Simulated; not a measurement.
# ZnCa2N2, PBE: a self-consistent calculation at fixed positions

Program: an electronic-structure code (development build), plane waves with its own PAW datasets. The cell is strained, with displaced atoms. It was generated, and needn't be a real material.

## Input

Lengths are in Å, energies in eV and positions fractional. Keys for the starting density, mixing and convergence are left out.

```yaml
crystal:
  lattice:
    - [-0.010636, 3.689433, 0.016954]
    - [3.647388, -0.010636, 0.003598]
    - [1.812021, 1.809454, -6.358469]
  atoms:
    - { symbol: Zn, position: [0.020603, 0.004585, 0.997635] }
    - { symbol: Ca, position: [0.317345, 0.347747, 0.332992] }
    - { symbol: Ca, position: [0.65592, 0.660266, 0.667158] }
    - { symbol: "N", position: [0.152217, 0.138586, 0.708169] }
    - { symbol: "N", position: [0.877309, 0.837026, 0.283029] }
kpoints:
  mp_grid: { grid: [5, 5, 3], shift: [0.0, 0.5, 0.0] }
magnetization:
  spin_polarized: false
scf:
  occupations: { method: gaussian, width: 0.0566 }
  lower_state_search: "off"
hamiltonian:
  pseudopotentials: { kind: paw }
  xc: pbe
basis:
  ecutwfc: 420
```

## Result

- Free energy: -7724.1492 eV per cell, -1544.8298 eV per atom (its zero depends on the PAW datasets)
- Energy extrapolated to zero smearing: -7724.1492 eV per cell
- Valence electrons: 42
- k-points at the start of the run: 38
- Spin: not polarised

Electrons near each atom are the smooth valence density's integral over a sphere (radii in Å: Zn 1.40, Ca 1.40, N 1.02). The spheres may overlap, only waves up to 11 Å⁻¹ are summed, and the values aren't ionic charges.

| Atom | Electrons |
|---|---|
| Zn 1 | 11.97 |
| Ca 2 | 8.55 |
| Ca 3 | 8.51 |
| N 4 | 4.78 |
| N 5 | 4.79 |

Long-wave Fourier components of the smooth valence density, as the integral over the cell of the density times exp(-iG·r), in electrons:

| h k l | d, Å | Re | Im |
|---|---|---|---|
| 0 0 1 | 6.369 | 0.14 | 0.10 |
| 1 0 0 | 3.553 | 8.06 | -2.19 |
| 1 0 1 | 3.535 | 7.18 | -1.89 |
| 0 1 0 | 3.508 | 6.67 | 0.27 |
| 0 1 1 | 3.505 | 8.61 | 0.57 |
| 0 0 2 | 3.184 | -4.15 | -0.12 |
| 1 0 -1 | 2.798 | 12.8 | 0.45 |
| 1 0 2 | 2.772 | 12.5 | 0.30 |
| 0 1 -1 | 2.769 | 12.5 | -0.91 |
| 0 1 2 | 2.764 | 12.8 | -1.03 |
| 1 -1 0 | 2.601 | 23.3 | -0.73 |
| 1 1 1 | 2.586 | 23.3 | -0.47 |
| 1 -1 -1 | 2.413 | 1.22 | -1.24 |
| 1 -1 1 | 2.404 | 1.62 | -0.79 |

This state isn't known to be the ground state.
